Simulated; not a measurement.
# CaF6Ti, r2SCAN: a self-consistent calculation at fixed positions

Program: an electronic-structure code (development build), plane waves with its own PAW datasets. The cell is strained, with displaced atoms. It was generated, and needn't be a real material.

## Input

Lengths are in Å, energies in eV and positions fractional. Keys for the starting density, mixing and convergence are left out.

```yaml
crystal:
  lattice:
    - [2.943952, 1.703492, 4.820785]
    - [-2.960101, 1.694418, 4.833882]
    - [-2.959885, -5.11384, 0.010943]
  atoms:
    - { symbol: Ca, position: [0.938159, 0.551861, 0.489003] }
    - { symbol: F, position: [0.455369, 0.741582, 0.217182] }
    - { symbol: F, position: [0.975687, 0.234258, 0.740691] }
    - { symbol: F, position: [0.998008, 0.249263, 0.229918] }
    - { symbol: F, position: [0.558889, 0.261684, 0.79958] }
    - { symbol: F, position: [0.060703, 0.728601, 0.782839] }
    - { symbol: F, position: [0.054192, 0.71839, 0.308382] }
    - { symbol: Ti, position: [0.962466, 0.029951, 0.975089] }
kpoints:
  mp_grid: { grid: [4, 4, 4], shift: [0.0, 0.5, 0.0] }
magnetization:
  spin_polarized: false
scf:
  occupations: { method: gaussian, width: 0.0281 }
  lower_state_search: "off"
hamiltonian:
  pseudopotentials: { kind: paw }
  xc: r2scan
basis:
  ecutwfc: 500
```

## Result

- Free energy: -9195.9830 eV per cell, -1149.4979 eV per atom (its zero depends on the PAW datasets)
- Energy extrapolated to zero smearing: -9195.9830 eV per cell
- Valence electrons: 64
- k-points at the start of the run: 32
- Spin: not polarised

Electrons near each atom are the smooth valence density's integral over a sphere (radii in Å: Ca 1.40, F 0.96, Ti 1.40). The spheres may overlap, only waves up to 11 Å⁻¹ are summed, and the values aren't ionic charges.

| Atom | Electrons |
|---|---|
| Ca 1 | 8.92 |
| F 2 | 6.75 |
| F 3 | 6.73 |
| F 4 | 6.70 |
| F 5 | 6.78 |
| F 6 | 6.74 |
| F 7 | 6.73 |
| Ti 8 | 11.66 |

Long-wave Fourier components of the smooth valence density, as its integral over the cell times exp(-iG·r), in electrons:

| h k l | d, Å | Re | Im |
|---|---|---|---|
| 1 1 0 | 4.829 | 10.8 | -0.41 |
| 0 0 1 | 4.821 | 4.23 | 0.84 |
| 0 1 0 | 4.819 | -0.53 | 0.77 |
| 1 0 -1 | 4.819 | 2.84 | -1.59 |
| 0 1 1 | 4.190 | 27.0 | -3.23 |
| 1 1 -1 | 4.172 | 28.0 | -4.60 |
| 1 0 0 | 4.167 | 27.1 | 1.68 |
| 1 2 0 | 2.958 | 0.55 | -4.81 |
| 1 1 1 | 2.957 | 3.31 | 3.67 |
| 1 0 -2 | 2.954 | 1.66 | 0.30 |
| 1 -1 -1 | 2.952 | 0.38 | 6.45 |
| 2 1 -1 | 2.950 | 2.10 | -0.57 |
| 0 1 -1 | 2.946 | 1.44 | -7.03 |
| 1 2 1 | 2.526 | 8.90 | 0.58 |

This state isn't known to be the ground state.
